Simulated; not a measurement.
# CsAu, PBEsol: a self-consistent calculation at fixed positions

Program: an electronic-structure code (development build), plane waves with its own PAW datasets. The cell is disordered. It was generated, and needn't be a real material.

## Input

Lengths are in Å, energies in eV and positions fractional. Keys for the starting density, mixing and convergence are left out.

```yaml
crystal:
  lattice:
    - [3.819282, -0.322096, -0.63085]
    - [0.174209, 4.818581, 0.647021]
    - [0.897637, 0.13306, 4.220113]
  atoms:
    - { symbol: Cs, position: [0.748114, 0.651774, 0.407702] }
    - { symbol: Au, position: [0.226389, 0.097498, 0.763832] }
kpoints:
  mp_grid: { grid: [5, 4, 4], shift: [0.0, 0.5, 0.5] }
magnetization:
  spin_polarized: false
scf:
  occupations: { method: gaussian, width: 0.2673 }
  lower_state_search: "off"
hamiltonian:
  pseudopotentials: { kind: paw }
  xc: pbesol
basis:
  ecutwfc: 420
```

## Result

- Free energy: -18593.0181 eV per cell, -9296.5090 eV per atom (its zero depends on the PAW datasets)
- Energy extrapolated to zero smearing: -18593.0181 eV per cell
- Valence electrons: 28
- k-points at the start of the run: 40
- Spin: not polarised

Electrons near each atom are the smooth valence density's integral over a sphere (radii in Å: Cs 1.40, Au 1.40). The spheres may overlap, only waves up to 11 Å⁻¹ are summed, and the values aren't ionic charges.

| Atom | Electrons |
|---|---|
| Cs 1 | 6.69 |
| Au 2 | 17.76 |

Long-wave Fourier components of the smooth valence density, as its integral over the cell times exp(-iG·r), in electrons:

| h k l | d, Å | Re | Im |
|---|---|---|---|
| 0 1 0 | 4.782 | 9.67 | -4.51 |
| 0 0 1 | 4.249 | -2.90 | 12.1 |
| 1 0 0 | 3.869 | 2.04 | -9.53 |
| 0 1 1 | 3.487 | 12.2 | 8.75 |
| 1 -1 0 | 3.128 | 11.1 | -10.7 |
| 1 0 1 | 2.943 | 13.1 | -1.65 |
| 0 1 -1 | 2.936 | -5.67 | -12.8 |
| 1 1 0 | 2.901 | -7.33 | -11.8 |
| 1 0 -1 | 2.785 | -12.0 | -4.67 |
| 1 -1 -1 | 2.604 | -7.53 | -5.65 |
| 1 1 1 | 2.577 | 9.29 | -3.31 |
| 1 -1 1 | 2.442 | 5.63 | 5.93 |
| 0 2 0 | 2.391 | 2.60 | -10.1 |
| 0 2 1 | 2.255 | 7.88 | 3.41 |

This state isn't known to be the ground state.
